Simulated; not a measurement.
# O4Pb2Hg4, r2SCAN: a self-consistent calculation at fixed positions

Program: an electronic-structure code (development build), plane waves with its own PAW datasets. The cell is a known structure type with other elements put in, then strained and with its atoms displaced. It was generated, and needn't be a real material.

## Input

Lengths are in Å, energies in eV and positions fractional. Keys for the starting density, mixing and convergence are left out.

```yaml
crystal:
  lattice:
    - [3.050009, 4.621814, 3.469329]
    - [6.449652, 0.043019, 0.01742]
    - [-2.988399, 4.518428, -3.385176]
  atoms:
    - { symbol: O, position: [0.617815, 0.860177, 0.752926] }
    - { symbol: O, position: [0.255743, 0.616393, 0.126478] }
    - { symbol: O, position: [0.401129, 0.116292, 0.254783] }
    - { symbol: O, position: [0.770975, 0.347327, 0.876344] }
    - { symbol: Pb, position: [0.378692, 0.755089, 0.875686] }
    - { symbol: Pb, position: [0.63613, 0.252615, 0.112351] }
    - { symbol: Hg, position: [0.498282, 0.020833, 0.515799] }
    - { symbol: Hg, position: [0.011402, 0.476238, 0.996568] }
    - { symbol: Hg, position: [0.988289, 0.514071, 0.49117] }
    - { symbol: Hg, position: [0.02397, 0.979999, 0.504691] }
kpoints:
  mp_grid: { grid: [3, 4, 4], shift: [0.5, 0.0, 0.0] }
magnetization:
  spin_polarized: false
scf:
  occupations: { method: fermi_dirac }
  lower_state_search: "off"
hamiltonian:
  pseudopotentials: { kind: paw }
  xc: r2scan
basis:
  ecutwfc: 500
```

## Result

- Free energy: -81419.7316 eV per cell, -8141.9732 eV per atom (its zero depends on the PAW datasets)
- Energy extrapolated to zero smearing: -81419.6881 eV per cell
- Valence electrons: 132
- k-points at the start of the run: 26
- Spin: not polarised

Electrons near each atom are the smooth valence density's integral over a sphere (radii in Å: O 0.95, Pb 1.40, Hg 1.40). The spheres may overlap, only waves up to 11 Å⁻¹ are summed, and the values aren't ionic charges.

| Atom | Electrons |
|---|---|
| O 1 | 5.61 |
| O 2 | 5.57 |
| O 3 | 5.58 |
| O 4 | 5.63 |
| Pb 5 | 11.86 |
| Pb 6 | 11.90 |
| Hg 7 | 18.64 |
| Hg 8 | 18.61 |
| Hg 9 | 18.57 |
| Hg 10 | 18.57 |

Long-wave Fourier components of the smooth valence density, as its integral over the cell times exp(-iG·r), in electrons:

| h k l | d, Å | Re | Im |
|---|---|---|---|
| 1 0 0 | 5.524 | 10.5 | -1.57 |
| 0 0 1 | 5.427 | -9.90 | 2.10 |
| 1 1 0 | 5.300 | -20.9 | -0.46 |
| 0 1 -1 | 5.228 | -21.5 | -8.11 |
| 0 1 0 | 4.828 | 0.44 | -1.37 |
| 1 0 1 | 4.569 | -14.1 | -0.17 |
| 1 1 -1 | 4.558 | 0.02 | -2.61 |
| 1 0 -1 | 3.419 | -3.83 | 2.32 |
| 1 -1 1 | 3.322 | -26.2 | 11.8 |
| 1 1 1 | 3.315 | 26.9 | -3.28 |
| 2 1 0 | 3.264 | -1.48 | -3.52 |
| 1 2 -1 | 3.219 | 1.16 | -2.86 |
| 0 1 -2 | 3.191 | 2.42 | 1.39 |
| 1 -1 0 | 2.939 | -42.7 | -2.66 |

This state isn't known to be the ground state.
